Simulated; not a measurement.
# Si4S4Hf4, r2SCAN: a self-consistent calculation at fixed positions

Program: an electronic-structure code (development build), plane waves with its own PAW datasets. The cell is a known structure type with other elements put in, at an estimated volume, with no exact symmetry. It was generated, and needn't be a real material.

## Input

Lengths are in Å, energies in eV and positions fractional. Keys for the starting density, mixing and convergence are left out.

```yaml
crystal:
  lattice:
    - [6.85066839, -0.04169252, -0.04916204]
    - [-0.02084675, 3.55505724, -0.02333462]
    - [3.36946923, -0.07387881, 7.79010301]
  atoms:
    - { symbol: Si, position: [0.998734, 0.992131, 0.005185] }
    - { symbol: Si, position: [0.500376, 0.006274, 0.999363] }
    - { symbol: Si, position: [0.251528, 0.500472, 0.003163] }
    - { symbol: Si, position: [0.753279, 0.486026, 0.996542] }
    - { symbol: S, position: [0.191467, 0.510493, 0.615679] }
    - { symbol: S, position: [0.697116, 0.495078, 0.616689] }
    - { symbol: S, position: [0.054363, 0.010054, 0.389398] }
    - { symbol: S, position: [0.553265, 0.009804, 0.37628] }
    - { symbol: Hf, position: [0.362328, 0.501536, 0.274135] }
    - { symbol: Hf, position: [0.859092, 0.48881, 0.27132] }
    - { symbol: Hf, position: [0.379221, 0.988512, 0.732004] }
    - { symbol: Hf, position: [0.88275, 0.996804, 0.73666] }
kpoints:
  mp_grid: { grid: [3, 5, 3], shift: [0.5, 0.5, 0.0] }
magnetization:
  spin_polarized: false
scf:
  occupations: { method: fermi_dirac }
  lower_state_search: "off"
hamiltonian:
  pseudopotentials: { kind: paw }
  xc: r2scan
basis:
  ecutwfc: 500
```

## Result

- Free energy: -69126.3892 eV per cell, -5760.5324 eV per atom (its zero depends on the PAW datasets)
- Energy extrapolated to zero smearing: -69126.3521 eV per cell
- Valence electrons: 144
- k-points at the start of the run: 23
- Spin: not polarised

Electrons near each atom are the smooth valence density's integral over a sphere (radii in Å: Si 1.40, S 1.32, Hf 1.40). The spheres may overlap, only waves up to 11 Å⁻¹ are summed, and the values aren't ionic charges.

| Atom | Electrons |
|---|---|
| Si 1 | 3.82 |
| Si 2 | 3.81 |
| Si 3 | 3.80 |
| Si 4 | 3.83 |
| S 5 | 5.62 |
| S 6 | 5.58 |
| S 7 | 5.59 |
| S 8 | 5.63 |
| Hf 9 | 24.16 |
| Hf 10 | 24.13 |
| Hf 11 | 24.10 |
| Hf 12 | 24.17 |

Long-wave Fourier components of the smooth valence density, as the integral over the cell of the density times exp(-iG·r), in electrons:

| h k l | d, Å | Re | Im |
|---|---|---|---|
| 0 0 1 | 7.814 | -14.0 | 0.13 |
| 1 0 0 | 6.307 | 0.19 | -0.01 |
| 1 0 1 | 6.240 | 0.98 | 1.90 |
| 1 0 -1 | 4.176 | -0.10 | -0.11 |
| 1 0 2 | 4.118 | -0.16 | -0.55 |
| 0 0 2 | 3.907 | -68.8 | 3.35 |
| 0 1 0 | 3.555 | 0.00 | 0.17 |
| 0 1 -1 | 3.252 | 4.78 | -64.5 |
| 0 1 1 | 3.219 | -1.46 | 64.2 |
| 2 0 0 | 3.154 | -3.64 | 64.0 |
| 2 0 2 | 3.120 | 0.40 | -62.9 |
| 1 -1 1 | 3.111 | 0.73 | 0.42 |
| 1 -1 0 | 3.104 | -1.61 | 0.88 |
| 1 1 0 | 3.089 | 2.63 | -1.85 |

This state isn't known to be the ground state.
